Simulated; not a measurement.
# CrNaO2, revPBE0: a self-consistent calculation at fixed positions

Program: an electronic-structure code (development build), plane waves with its own PAW datasets. The cell is a known structure type with other elements put in, at an estimated volume. It was generated, and needn't be a real material.

## Input

Lengths are in Å, energies in eV and positions fractional. Keys for the starting density, mixing and convergence are left out.

```yaml
crystal:
  lattice:
    - [1.486923, 2.575425, 0.0]
    - [-1.486923, 2.575425, 0.0]
    - [0.0, -1.716946, 5.41648]
  atoms:
    - { symbol: Cr, position: [0.5, 0.5, 0.5], spin: -1.58 }
    - { symbol: Na, position: [0.0, 0.0, 0.0] }
    - { symbol: O, position: [0.235, 0.235, 0.705] }
    - { symbol: O, position: [0.765, 0.765, 0.295] }
kpoints:
  mp_grid: { grid: [4, 4, 2], shift: [0, 0, 0] }
magnetization:
  spin_polarized: true
scf:
  occupations: { method: fermi_dirac }
hamiltonian:
  pseudopotentials: { kind: paw }
  xc: revpbe0
basis:
  ecutwfc: 420
```

## Result

The hybrid ran on the mesh above. Its free energy and density were then corrected to a 7×7×4 mesh, by adding the change that a revPBE run showed between the two meshes.

- Free energy: -6007.5044 eV per cell, -1501.8761 eV per atom (its zero depends on the PAW datasets)
- Valence electrons: 35
- k-points at the start of the run: 14
- Spin: collinear
- Total spin moment of the cell: about -3.0 μB

Electrons near each atom are the smooth valence density's integral over a sphere (radii in Å: Cr 1.40, Na 1.40, O 0.95). The spheres may overlap, only waves up to 11 Å⁻¹ are summed, and the values aren't ionic charges. The spin moments are the program's own, from other spheres that don't overlap.

| Atom | Electrons | Spin moment, μB |
|---|---|---|
| Cr 1 | 13.76 | -2.54 |
| Na 2 | 8.54 | 0.00 |
| O 3 | 5.77 | 0.00 |
| O 4 | 5.77 | 0.00 |

Long-wave Fourier components of the smooth valence density, as its integral over the cell times exp(-iG·r), in electrons:

| h k l | d, Å | Re | Im |
|---|---|---|---|
| 0 0 1 | 5.417 | -7.14 | 0.00 |
| 0 0 2 | 2.708 | 7.83 | 0.00 |
| 1 0 0 | 2.544 | -1.28 | 0.00 |
| 0 1 0 | 2.544 | -1.28 | 0.00 |
| 1 1 -1 | 2.544 | -1.28 | 0.00 |
| 1 0 -1 | 2.455 | 6.48 | 0.00 |
| 0 1 -1 | 2.455 | 6.48 | 0.00 |
| 1 1 0 | 2.455 | 6.48 | 0.00 |
| 1 0 1 | 2.175 | 19.2 | 0.00 |
| 0 1 1 | 2.175 | 19.2 | 0.00 |
| 1 1 -2 | 2.175 | 19.2 | 0.00 |
| 1 0 -2 | 2.018 | 1.45 | 0.00 |
| 0 1 -2 | 2.018 | 1.45 | 0.00 |
| 1 1 1 | 2.018 | 1.45 | 0.00 |

This state isn't known to be the ground state. A hybrid can settle in a wrong state on a partly filled d or f shell, so these values are doubtful.
